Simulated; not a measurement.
# Ca3V2O8, a composed functional: a self-consistent calculation at fixed positions

Program: an electronic-structure code (development build), plane waves with its own PAW datasets. The cell is strained, with displaced atoms. It was generated, and needn't be a real material.

## Input

Lengths are in Å, energies in eV and positions fractional. Keys for the starting density, mixing and convergence are left out.

```yaml
crystal:
  lattice:
    - [5.04244409, 2.81027545, 0.04937378]
    - [5.00231731, -2.738841, -0.00067346]
    - [3.29663107, -0.03439787, -6.5342411]
  atoms:
    - { symbol: Ca, position: [0.99620334, 0.00392335, 0.99980563] }
    - { symbol: Ca, position: [0.80221792, 0.80540388, 0.60017282] }
    - { symbol: Ca, position: [0.20066057, 0.1959893, 0.39947022] }
    - { symbol: V, position: [0.59427195, 0.5926094, 0.2137882] }
    - { symbol: V, position: [0.40315009, 0.40387809, 0.78435772] }
    - { symbol: O, position: [0.73671966, 0.73240777, 0.29110605] }
    - { symbol: O, position: [0.26829899, 0.26651565, 0.70892673] }
    - { symbol: O, position: [0.67697096, 0.67412875, 0.95907001] }
    - { symbol: O, position: [0.32982606, 0.32609852, 0.04288829] }
    - { symbol: O, position: [0.78210983, 0.24790327, 0.69276224] }
    - { symbol: O, position: [0.75306117, 0.21428392, 0.30311676] }
    - { symbol: O, position: [0.21441512, 0.75120547, 0.30866395] }
    - { symbol: O, position: [0.24546957, 0.7839815, 0.6953135] }
kpoints:
  mp_grid: { grid: [4, 4, 3], shift: [0.5, 0.0, 0.5] }
magnetization:
  spin_polarized: false
scf:
  occupations: { method: fermi_dirac }
  lower_state_search: "off"
hamiltonian:
  pseudopotentials: { kind: paw }
  xc: { exchange: r2scan, correlation: pbesol }
basis:
  ecutwfc: 500
```

## Result

- Free energy: -15894.3590 eV per cell, -1222.6430 eV per atom (its zero depends on the PAW datasets)
- Energy extrapolated to zero smearing: -15894.3590 eV per cell
- Valence electrons: 104
- k-points at the start of the run: 24
- Spin: not polarised

Electrons near each atom are the smooth valence density's integral over a sphere (radii in Å: Ca 1.40, V 1.40, O 0.95). The spheres may overlap, only waves up to 11 Å⁻¹ are summed, and the values aren't ionic charges.

| Atom | Electrons |
|---|---|
| Ca 1 | 8.29 |
| Ca 2 | 8.32 |
| Ca 3 | 8.31 |
| V 4 | 14.32 |
| V 5 | 14.42 |
| O 6 | 5.72 |
| O 7 | 5.77 |
| O 8 | 5.76 |
| O 9 | 5.74 |
| O 10 | 5.69 |
| O 11 | 5.72 |
| O 12 | 5.69 |
| O 13 | 5.71 |

Long-wave Fourier components of the smooth valence density, as its integral over the cell times exp(-iG·r), in electrons:

| h k l | d, Å | Re | Im |
|---|---|---|---|
| 0 0 1 | 6.549 | 0.09 | -0.06 |
| 1 1 1 | 4.851 | -12.2 | -0.37 |
| 1 0 0 | 4.766 | -8.50 | 0.15 |
| 0 1 0 | 4.678 | -8.36 | -0.37 |
| 1 1 0 | 4.494 | 7.83 | 0.82 |
| 0 1 1 | 4.349 | 5.31 | -0.06 |
| 1 0 1 | 4.337 | 5.66 | 0.42 |
| 1 0 -1 | 3.502 | -15.6 | 0.38 |
| 1 1 2 | 3.490 | -11.3 | -0.75 |
| 0 1 -1 | 3.427 | -15.3 | -0.37 |
| 0 0 2 | 3.275 | -20.7 | -0.27 |
| 1 1 -1 | 3.114 | 20.9 | -0.02 |
| 0 1 2 | 3.062 | 19.7 | 0.40 |
| 1 0 2 | 3.030 | 20.2 | 0.62 |

This state isn't known to be the ground state.
